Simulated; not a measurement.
# Cl8Pd2Ag3, a composed functional: a self-consistent calculation at fixed positions

Program: an electronic-structure code (development build), plane waves with its own PAW datasets. The cell is a crystal's, with a point defect. It was generated, and needn't be a real material.

## Input

Lengths are in Å, energies in eV and positions fractional. Keys for the starting density, mixing and convergence are left out.

```yaml
crystal:
  lattice:
    - [5.066155, 4.097455, 0.026526]
    - [4.982864, -3.99309, 0.023223]
    - [-0.039836, -0.003314, -8.129648]
  atoms:
    - { symbol: Cl, position: [0.799658, 0.776205, 0.987514] }
    - { symbol: Cl, position: [0.751922, 0.710115, 0.485516] }
    - { symbol: Cl, position: [0.207643, 0.237436, 0.015199] }
    - { symbol: Cl, position: [0.288443, 0.273226, 0.470671] }
    - { symbol: Pd, position: [0.027013, 0.012714, 0.015114] }
    - { symbol: Pd, position: [0.519598, 0.522725, 0.461962] }
    - { symbol: Ag, position: [0.960613, 0.499608, 0.723268] }
    - { symbol: Ag, position: [0.005974, 0.445936, 0.277319] }
    - { symbol: Ag, position: [0.489645, 0.046426, 0.729598] }
    - { symbol: Cl, position: [0.824447, 0.198683, 0.822325] }
    - { symbol: Cl, position: [0.673565, 0.32699, 0.29143] }
    - { symbol: Cl, position: [0.221498, 0.815569, 0.234048] }
    - { symbol: Cl, position: [0.333185, 0.692229, 0.694756] }
kpoints:
  mp_grid: { grid: [3, 3, 3], shift: [0.5, 0.0, 0.0] }
magnetization:
  spin_polarized: false
scf:
  occupations: { method: fermi_dirac }
  lower_state_search: "off"
hamiltonian:
  pseudopotentials: { kind: paw }
  xc: { exchange: r2scan, correlation: pbe }
basis:
  ecutwfc: 500
```

## Result

- Free energy: -45456.0831 eV per cell, -3496.6218 eV per atom (its zero depends on the PAW datasets)
- Energy extrapolated to zero smearing: -45455.9551 eV per cell
- Valence electrons: 149
- k-points at the start of the run: 14
- Spin: not polarised

Electrons near each atom are the smooth valence density's integral over a sphere (radii in Å: Cl 1.28, Pd 1.40, Ag 1.40). The spheres may overlap, only waves up to 11 Å⁻¹ are summed, and the values aren't ionic charges.

| Atom | Electrons |
|---|---|
| Cl 1 | 6.23 |
| Cl 2 | 6.40 |
| Cl 3 | 6.47 |
| Cl 4 | 6.26 |
| Pd 5 | 17.66 |
| Pd 6 | 17.83 |
| Ag 7 | 17.88 |
| Ag 8 | 17.91 |
| Ag 9 | 17.77 |
| Cl 10 | 6.37 |
| Cl 11 | 6.59 |
| Cl 12 | 6.20 |
| Cl 13 | 6.24 |

Long-wave Fourier components of the smooth valence density, as its integral over the cell times exp(-iG·r), in electrons:

| h k l | d, Å | Re | Im |
|---|---|---|---|
| 0 0 1 | 8.129 | -8.10 | 9.36 |
| 1 0 0 | 6.365 | 16.5 | 1.31 |
| 0 1 0 | 6.238 | -18.1 | -9.51 |
| 1 0 -1 | 5.028 | 38.3 | 9.88 |
| 1 1 0 | 5.024 | -16.2 | -14.4 |
| 1 0 1 | 4.995 | 27.7 | -15.9 |
| 0 1 -1 | 4.962 | 39.8 | -20.6 |
| 0 1 1 | 4.936 | 36.7 | 12.7 |
| 1 1 -1 | 4.292 | 12.4 | 19.6 |
| 1 1 1 | 4.255 | 1.93 | -17.8 |
| 0 0 2 | 4.065 | -13.6 | 4.61 |
| 1 -1 0 | 4.045 | -9.05 | -5.35 |
| 1 -1 -1 | 3.622 | 5.04 | 20.1 |
| 1 -1 1 | 3.620 | 7.99 | -17.1 |

This state isn't known to be the ground state.
